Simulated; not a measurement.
# HoN, PBE: a self-consistent calculation at fixed positions

Program: an electronic-structure code (development build), plane waves with its own PAW datasets. The cell is strained, with displaced atoms. It was generated, and needn't be a real material.

## Input

Lengths are in Å, energies in eV and positions fractional. Keys for the starting density, mixing and convergence are left out.

```yaml
crystal:
  lattice:
    - [0.001959, 2.473696, 2.46927]
    - [2.477165, -0.004176, 2.475406]
    - [2.467356, 2.470022, 0.005633]
  atoms:
    - { symbol: Ho, position: [0.017546, 0.955998, 0.030184], spin: 4.0 }
    - { symbol: "N", position: [0.545804, 0.461767, 0.517317] }
kpoints:
  mp_grid: { grid: [6, 6, 6], shift: [0.0, 0.0, 0.5] }
magnetization:
  spin_polarized: true
  magnetic_field: -290.99
scf:
  occupations: { method: fermi_dirac, width: 0.0158 }
hamiltonian:
  pseudopotentials: { kind: paw }
  xc: pbe
basis:
  ecutwfc: 420
```

## Result

- Free energy: -11706.3192 eV per cell, -5853.1596 eV per atom (its zero depends on the PAW datasets)
- Energy extrapolated to zero smearing: -11706.3192 eV per cell
- Valence electrons: 26
- k-points at the start of the run: 108
- Spin: collinear
- Total spin moment of the cell: about -4.0 μB

Electrons near each atom are the smooth valence density's integral over a sphere (radii in Å: Ho 1.40, N 1.02). The spheres may overlap, only waves up to 11 Å⁻¹ are summed, and the values aren't ionic charges. The spin moments are the program's own, from other spheres that don't overlap.

| Atom | Electrons | Spin moment, μB |
|---|---|---|
| Ho 1 | 18.92 | -3.85 |
| N 2 | 4.79 | -0.05 |

Long-wave Fourier components of the smooth valence density, as its integral over the cell times exp(-iG·r), in electrons:

| h k l | d, Å | Re | Im |
|---|---|---|---|
| 0 1 0 | 2.862 | 9.26 | 2.76 |
| 1 1 1 | 2.855 | 9.68 | 0.22 |
| 1 0 0 | 2.852 | 9.70 | -0.47 |
| 0 0 1 | 2.847 | 9.42 | -2.09 |
| 1 0 1 | 2.474 | 13.7 | -4.55 |
| 0 1 1 | 2.471 | 14.4 | 1.39 |
| 1 1 0 | 2.470 | 14.3 | 1.76 |
| 1 -1 0 | 1.751 | 8.45 | -3.67 |
| 1 2 1 | 1.751 | 8.97 | 2.06 |
| 0 1 -1 | 1.748 | 8.29 | 3.97 |
| 2 1 1 | 1.748 | 8.98 | -1.67 |
| 1 1 2 | 1.746 | 8.96 | -2.02 |
| 1 0 -1 | 1.743 | 9.11 | 0.34 |
| 0 2 1 | 1.494 | 4.62 | 1.75 |

This state isn't known to be the ground state. An open f shell has many self-consistent states, and a run often ends in a higher one.
